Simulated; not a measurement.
# LuO6RuBa2, PBE: a self-consistent calculation at fixed positions

Program: an electronic-structure code (development build), plane waves with its own PAW datasets. The cell is strained, with displaced atoms. It was generated, and needn't be a real material.

## Input

Lengths are in Å, energies in eV and positions fractional. Keys for the starting density, mixing and convergence are left out.

```yaml
crystal:
  lattice:
    - [-0.130776, 4.165579, 4.330686]
    - [4.049148, -0.028006, 4.227916]
    - [4.072457, 4.086117, -0.051314]
  atoms:
    - { symbol: Lu, position: [0.991105, 0.002754, 0.007007] }
    - { symbol: O, position: [0.729033, 0.259194, 0.265723] }
    - { symbol: O, position: [0.271979, 0.725934, 0.26903] }
    - { symbol: O, position: [0.268512, 0.74041, 0.729873] }
    - { symbol: O, position: [0.741579, 0.261493, 0.725167] }
    - { symbol: O, position: [0.266398, 0.260592, 0.735641] }
    - { symbol: O, position: [0.73469, 0.745695, 0.273262] }
    - { symbol: Ru, position: [0.502534, 0.504319, 0.490756] }
    - { symbol: Ba, position: [0.247721, 0.25573, 0.249859] }
    - { symbol: Ba, position: [0.749952, 0.734093, 0.760519] }
kpoints:
  mp_grid: { grid: [4, 4, 4], shift: [0.0, 0.0, 0.0] }
magnetization:
  spin_polarized: false
scf:
  occupations: { method: fermi_dirac }
  lower_state_search: "off"
hamiltonian:
  pseudopotentials: { kind: paw }
  xc: pbe
basis:
  ecutwfc: 420
```

## Result

- Free energy: -35923.9161 eV per cell, -3592.3916 eV per atom (its zero depends on the PAW datasets)
- Energy extrapolated to zero smearing: -35923.7914 eV per cell
- Valence electrons: 97
- k-points at the start of the run: 36
- Spin: not polarised

Electrons near each atom are the smooth valence density's integral over a sphere (radii in Å: Lu 1.40, O 0.95, Ru 1.40, Ba 1.40). The spheres may overlap, only waves up to 11 Å⁻¹ are summed, and the values aren't ionic charges.

| Atom | Electrons |
|---|---|
| Lu 1 | 23.19 |
| O 2 | 5.70 |
| O 3 | 5.70 |
| O 4 | 5.66 |
| O 5 | 5.68 |
| O 6 | 5.62 |
| O 7 | 5.65 |
| Ru 8 | 15.83 |
| Ba 9 | 7.37 |
| Ba 10 | 7.37 |

Long-wave Fourier components of the smooth valence density, as its integral over the cell times exp(-iG·r), in electrons:

| h k l | d, Å | Re | Im |
|---|---|---|---|
| 1 0 0 | 4.956 | 4.93 | 1.43 |
| 0 0 1 | 4.830 | 4.77 | -1.63 |
| 0 1 0 | 4.800 | 5.16 | -0.11 |
| 1 1 1 | 4.753 | 6.57 | -0.29 |
| 1 1 0 | 4.303 | 31.6 | 0.12 |
| 1 0 1 | 4.139 | 31.7 | 1.16 |
| 0 1 1 | 4.123 | 31.4 | -0.90 |
| 1 0 -1 | 3.032 | 25.0 | 0.59 |
| 2 1 1 | 3.000 | 24.7 | 1.97 |
| 0 1 -1 | 2.966 | 24.4 | -0.28 |
| 1 -1 0 | 2.959 | 24.4 | 2.01 |
| 1 2 1 | 2.924 | 23.8 | 0.66 |
| 1 1 2 | 2.884 | 23.7 | -1.64 |
| 2 1 0 | 2.617 | 7.61 | 1.96 |

This state isn't known to be the ground state.
